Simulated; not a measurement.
# Sn3La3Pd3, a composed functional: a self-consistent calculation at fixed positions

Program: an electronic-structure code (development build), plane waves with its own PAW datasets. The cell is a known structure type with other elements put in, at an estimated volume. It was generated, and needn't be a real material.

## Input

Lengths are in Å, energies in eV and positions fractional. Keys for the starting density, mixing and convergence are left out.

```yaml
crystal:
  lattice:
    - [3.833951, 6.640597, 0.0]
    - [-3.833951, 6.640597, 0.0]
    - [0.0, 0.0, 4.495617]
  atoms:
    - { symbol: Sn, position: [0.2288, 0.7712, 0.5] }
    - { symbol: Sn, position: [0.7712, 0.0, 0.5] }
    - { symbol: Sn, position: [0.0, 0.2288, 0.5] }
    - { symbol: La, position: [0.5792, 0.4208, 0.0] }
    - { symbol: La, position: [0.4208, 0.0, 0.0] }
    - { symbol: La, position: [0.0, 0.5792, 0.0] }
    - { symbol: Pd, position: [0.33333, 0.33334, 0.5] }
    - { symbol: Pd, position: [0.66667, 0.66666, 0.5] }
    - { symbol: Pd, position: [0.0, 0.0, 0.0] }
kpoints:
  mp_grid: { grid: [3, 3, 4], shift: [0.0, 0.0, 0.0] }
magnetization:
  spin_polarized: false
scf:
  occupations: { method: fermi_dirac }
  lower_state_search: "off"
hamiltonian:
  pseudopotentials: { kind: paw }
  xc:
    exchange: { pbe: { weight: 1.0, kappa: 0.972, mu: 0.2289 } }
    correlation: lyp
basis:
  ecutwfc: 420
```

## Result

- Free energy: -57813.9106 eV per cell, -6423.7678 eV per atom (its zero depends on the PAW datasets)
- Energy extrapolated to zero smearing: -57813.8290 eV per cell
- Valence electrons: 129
- k-points at the start of the run: 9
- Spin: not polarised

Electrons near each atom are the smooth valence density's integral over a sphere (radii in Å: Sn 1.40, La 1.40, Pd 1.40). The spheres may overlap, only waves up to 11 Å⁻¹ are summed, and the values aren't ionic charges.

| Atom | Electrons |
|---|---|
| Sn 1 | 12.33 |
| Sn 2 | 12.33 |
| Sn 3 | 12.33 |
| La 4 | 8.19 |
| La 5 | 8.19 |
| La 6 | 8.19 |
| Pd 7 | 17.27 |
| Pd 8 | 17.27 |
| Pd 9 | 17.35 |

Long-wave Fourier components of the smooth valence density, as its integral over the cell times exp(-iG·r), in electrons:

| h k l | d, Å | Re | Im |
|---|---|---|---|
| 0 1 0 | 6.641 | 9.00 | 0.00 |
| 1 1 0 | 6.641 | 9.00 | 0.00 |
| 1 0 0 | 6.641 | 9.00 | 0.00 |
| 0 0 1 | 4.496 | -27.0 | 0.00 |
| 1 2 0 | 3.834 | 27.4 | 6.73 |
| 1 -1 0 | 3.834 | 27.4 | 6.73 |
| 2 1 0 | 3.834 | 27.4 | -6.73 |
| 0 1 1 | 3.723 | 10.8 | 0.00 |
| 0 1 -1 | 3.723 | 10.8 | 0.00 |
| 1 0 1 | 3.723 | 10.8 | 0.00 |
| 1 0 -1 | 3.723 | 10.8 | 0.00 |
| 1 1 1 | 3.723 | 10.8 | 0.00 |
| 1 1 -1 | 3.723 | 10.8 | 0.00 |
| 0 2 0 | 3.320 | 1.37 | 0.00 |

This state isn't known to be the ground state.
